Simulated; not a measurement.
# BONH3, r2SCAN: a self-consistent calculation at fixed positions

Program: an electronic-structure code (development build), plane waves with its own PAW datasets. The system is an isolated atom, molecule or cluster in a periodic box.

## Input

Lengths are in Å, energies in eV and positions fractional. Keys for the starting density, mixing and convergence are left out.

```yaml
crystal:
  lattice:
    - [9.16096, 0.0, 0.0]
    - [0.0, 9.367339, 0.0]
    - [0.0, 0.0, 11.82282]
  atoms:
    - { symbol: B, position: [0.513185872, 0.424338028, 0.401642159], spin: 1.0 }
    - { symbol: O, position: [0.582589029, 0.500737993, 0.502015134] }
    - { symbol: "N", position: [0.48291056, 0.489593994, 0.587825988] }
    - { symbol: H, position: [0.443048602, 0.49558517, 0.339646878] }
    - { symbol: H, position: [0.543667201, 0.506361462, 0.660353122] }
    - { symbol: H, position: [0.417410971, 0.575661972, 0.579866837] }
kpoints:
  mp_grid: { grid: [1, 1, 1], shift: [0.0, 0.0, 0.0] }
magnetization:
  spin_polarized: true
scf:
  occupations: { method: fermi_dirac }
hamiltonian:
  pseudopotentials: { kind: paw }
  xc: r2scan
basis:
  ecutwfc: 500
```

## Result

- Free energy: -1153.0668 eV per cell, -192.1778 eV per atom (its zero depends on the PAW datasets)
- Energy extrapolated to zero smearing: -1153.0667 eV per cell
- Valence electrons: 17
- k-points at the start of the run: 1
- Spin: collinear
- Total spin moment of the cell: about 1.0 μB

Electrons near each atom are the smooth valence density's integral over a sphere (radii in Å: B 1.15, O 0.95, N 1.02, H 0.66). The spheres may overlap, only waves up to 11 Å⁻¹ are summed, and the values aren't ionic charges. The spin moments are the program's own, from other spheres that don't overlap.

| Atom | Electrons | Spin moment, μB |
|---|---|---|
| B 1 | 2.93 | 0.10 |
| O 2 | 5.94 | 0.08 |
| N 3 | 5.59 | 0.00 |
| H 4 | 0.80 | 0.04 |
| H 5 | 0.94 | 0.00 |
| H 6 | 1.00 | 0.00 |

Long-wave Fourier components of the smooth valence density, as its integral over the cell times exp(-iG·r), in electrons:

| h k l | d, Å | Re | Im |
|---|---|---|---|
| 0 0 1 | 11.823 | -14.3 | 1.41 |
| 0 1 0 | 9.367 | -15.7 | -1.24 |
| 1 0 0 | 9.161 | -15.1 | 2.09 |
| 0 1 1 | 7.342 | 12.5 | -0.64 |
| 0 1 -1 | 7.342 | 13.9 | 2.47 |
| 1 0 1 | 7.242 | 12.7 | -3.58 |
| 1 0 -1 | 7.242 | 12.5 | -0.88 |
| 1 1 0 | 6.550 | 14.1 | -0.86 |
| 1 -1 0 | 6.550 | 13.8 | -3.17 |
| 0 0 2 | 5.911 | 8.17 | -2.67 |
| 1 1 1 | 5.729 | -11.2 | 2.76 |
| 1 1 -1 | 5.729 | -12.4 | -0.18 |
| 1 -1 1 | 5.729 | -12.2 | 4.50 |
| 1 -1 -1 | 5.729 | -10.9 | 1.51 |

This state isn't known to be the ground state.
